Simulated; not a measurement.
# O8Cl4Ni4Hg4, PBE +U: a self-consistent calculation at fixed positions

Program: an electronic-structure code (development build), plane waves with its own PAW datasets. The cell is a known structure type with other elements put in, at an estimated volume. It was generated, and needn't be a real material.

## Input

Lengths are in Å, energies in eV and positions fractional. Keys for the starting density, mixing and convergence are left out.

```yaml
crystal:
  lattice:
    - [13.92012211, 0.0, 0.0]
    - [0.0, 3.79722217, 0.0]
    - [-1.11086896, 0.0, 5.44595983]
  atoms:
    - { symbol: O, position: [0.432, 0.25, 0.513] }
    - { symbol: O, position: [0.932, 0.25, 0.513] }
    - { symbol: O, position: [0.068, 0.75, 0.487] }
    - { symbol: O, position: [0.568, 0.75, 0.487] }
    - { symbol: O, position: [0.2, 0.25, 0.555] }
    - { symbol: O, position: [0.7, 0.25, 0.555] }
    - { symbol: O, position: [0.3, 0.75, 0.445] }
    - { symbol: O, position: [0.8, 0.75, 0.445] }
    - { symbol: Cl, position: [0.4091, 0.75, 0.036] }
    - { symbol: Cl, position: [0.9091, 0.75, 0.036] }
    - { symbol: Cl, position: [0.0909, 0.25, 0.964] }
    - { symbol: Cl, position: [0.5909, 0.25, 0.964] }
    - { symbol: Ni, position: [0.4546, 0.75, 0.6637], spin: 2.0 }
    - { symbol: Ni, position: [0.9546, 0.75, 0.6637], spin: 2.0 }
    - { symbol: Ni, position: [0.0454, 0.25, 0.3363], spin: -2.0 }
    - { symbol: Ni, position: [0.5454, 0.25, 0.3363], spin: -2.0 }
    - { symbol: Hg, position: [0.2977, 0.25, 0.3101] }
    - { symbol: Hg, position: [0.7977, 0.25, 0.3101] }
    - { symbol: Hg, position: [0.2023, 0.75, 0.6899] }
    - { symbol: Hg, position: [0.7023, 0.75, 0.6899] }
kpoints:
  mp_grid: { grid: [2, 5, 4], shift: [0.5, 0.0, 0.5] }
magnetization:
  spin_polarized: true
scf:
  occupations: { method: methfessel_paxton, width: 0.0695 }
hamiltonian:
  pseudopotentials: { kind: paw }
  xc: pbe
  hubbard:
    projectors: atomic
    sites: [{ species: Ni, l: d, u: 1.96, j: 0.91 }]
basis:
  ecutwfc: 420
```

## Result

- Free energy: -87447.6849 eV per cell, -4372.3842 eV per atom (its zero depends on the PAW datasets)
- Energy extrapolated to zero smearing: -87447.6860 eV per cell
- Valence electrons: 228
- k-points at the start of the run: 12
- Spin: collinear

Electrons near each atom are the smooth valence density's integral over a sphere (radii in Å: O 0.95, Cl 1.28, Ni 1.38, Hg 1.40). The spheres may overlap, only waves up to 11 Å⁻¹ are summed, and the values aren't ionic charges. The spin moments are the program's own, from other spheres that don't overlap.

| Atom | Electrons | Spin moment, μB |
|---|---|---|
| O 1 | 5.67 | 0.17 |
| O 2 | 5.67 | 0.17 |
| O 3 | 5.67 | -0.17 |
| O 4 | 5.67 | -0.17 |
| O 5 | 5.68 | -0.15 |
| O 6 | 5.68 | -0.15 |
| O 7 | 5.68 | 0.15 |
| O 8 | 5.68 | 0.15 |
| Cl 9 | 6.22 | 0.01 |
| Cl 10 | 6.22 | 0.01 |
| Cl 11 | 6.22 | -0.01 |
| Cl 12 | 6.22 | -0.01 |
| Ni 13 | 17.43 | 1.52 |
| Ni 14 | 17.43 | 1.52 |
| Ni 15 | 17.43 | -1.52 |
| Ni 16 | 17.43 | -1.52 |
| Hg 17 | 18.97 | 0.05 |
| Hg 18 | 18.97 | 0.05 |
| Hg 19 | 18.97 | -0.05 |
| Hg 20 | 18.97 | -0.05 |

Long-wave Fourier components of the smooth valence density, as its integral over the cell times exp(-iG·r), in electrons:

| h k l | d, Å | Re | Im |
|---|---|---|---|
| 2 0 0 | 6.820 | 4.02 | 0.00 |
| 0 0 1 | 5.446 | -78.9 | 0.00 |
| 2 0 -1 | 4.743 | -8.82 | 0.00 |
| 2 0 1 | 3.893 | 11.7 | 0.00 |
| 4 0 0 | 3.410 | 35.8 | 0.00 |
| 2 1 0 | 3.318 | -11.4 | 0.00 |
| 2 -1 0 | 3.318 | 11.4 | 0.00 |
| 4 0 -1 | 3.191 | 61.6 | 0.00 |
| 0 1 1 | 3.115 | -83.5 | 0.00 |
| 0 1 -1 | 3.115 | 83.5 | 0.00 |
| 2 1 -1 | 2.964 | -7.79 | 0.00 |
| 2 -1 -1 | 2.964 | 7.79 | 0.00 |
| 2 0 -2 | 2.723 | 4.98 | 0.00 |
| 0 0 2 | 2.723 | -17.3 | 0.00 |

This state isn't known to be the ground state.
